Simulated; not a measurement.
# CoO3Bi, r2SCAN: a self-consistent calculation at fixed positions

Program: an electronic-structure code (development build), plane waves with its own PAW datasets. The cell is a known structure type with other elements put in, at an estimated volume. It was generated, and needn't be a real material.

## Input

Lengths are in Å, energies in eV and positions fractional. Keys for the starting density, mixing and convergence are left out.

```yaml
crystal:
  lattice:
    - [3.92357202, 0.0, 0.0]
    - [0.0, 3.92357202, 0.0]
    - [0.0, 0.0, 3.92357202]
  atoms:
    - { symbol: Co, position: [0.0, 0.0, 0.0], spin: 4.0 }
    - { symbol: O, position: [0.5, 0.0, 0.0] }
    - { symbol: O, position: [0.0, 0.5, 0.0] }
    - { symbol: O, position: [0.0, 0.0, 0.5] }
    - { symbol: Bi, position: [0.5, 0.5, 0.5] }
kpoints:
  mp_grid: { grid: [5, 5, 5], shift: [0.0, 0.0, 0.0] }
magnetization:
  spin_polarized: true
scf:
  occupations: { method: gaussian, width: 0.0408 }
hamiltonian:
  pseudopotentials: { kind: paw }
  xc: r2scan
basis:
  ecutwfc: 500
```

## Result

- Free energy: -19245.5703 eV per cell, -3849.1141 eV per atom (its zero depends on the PAW datasets)
- Energy extrapolated to zero smearing: -19245.5701 eV per cell
- Valence electrons: 50
- k-points at the start of the run: 63 (the crystal's symmetry wasn't imposed)
- Spin: collinear
- Total spin moment of the cell: about 2.0 μB

Electrons near each atom are the smooth valence density's integral over a sphere (radii in Å: Co 1.39, O 0.95, Bi 1.40). The spheres may overlap, only waves up to 11 Å⁻¹ are summed, and the values aren't ionic charges. The spin moments are the program's own, from other spheres that don't overlap.

| Atom | Electrons | Spin moment, μB |
|---|---|---|
| Co 1 | 17.26 | 1.87 |
| O 2 | 5.65 | 0.01 |
| O 3 | 5.65 | 0.01 |
| O 4 | 5.65 | 0.01 |
| Bi 5 | 12.29 | 0.00 |

Long-wave Fourier components of the smooth valence density, as the integral over the cell of the density times exp(-iG·r), in electrons:

| h k l | d, Å | Re | Im |
|---|---|---|---|
| 0 0 1 | 3.924 | 9.20 | 0.00 |
| 0 1 0 | 3.924 | 9.20 | 0.00 |
| 1 0 0 | 3.924 | 9.20 | 0.00 |
| 0 1 1 | 2.774 | 14.8 | 0.00 |
| 0 1 -1 | 2.774 | 14.7 | 0.00 |
| 1 0 1 | 2.774 | 14.8 | 0.00 |
| 1 0 -1 | 2.774 | 14.7 | 0.00 |
| 1 1 0 | 2.774 | 14.8 | 0.00 |
| 1 -1 0 | 2.774 | 14.7 | 0.00 |
| 1 1 1 | 2.265 | -5.56 | 0.00 |
| 1 1 -1 | 2.265 | -5.58 | 0.00 |
| 1 -1 1 | 2.265 | -5.58 | 0.00 |
| 1 -1 -1 | 2.265 | -5.58 | 0.00 |
| 0 0 2 | 1.962 | 22.4 | 0.00 |

This state isn't known to be the ground state.
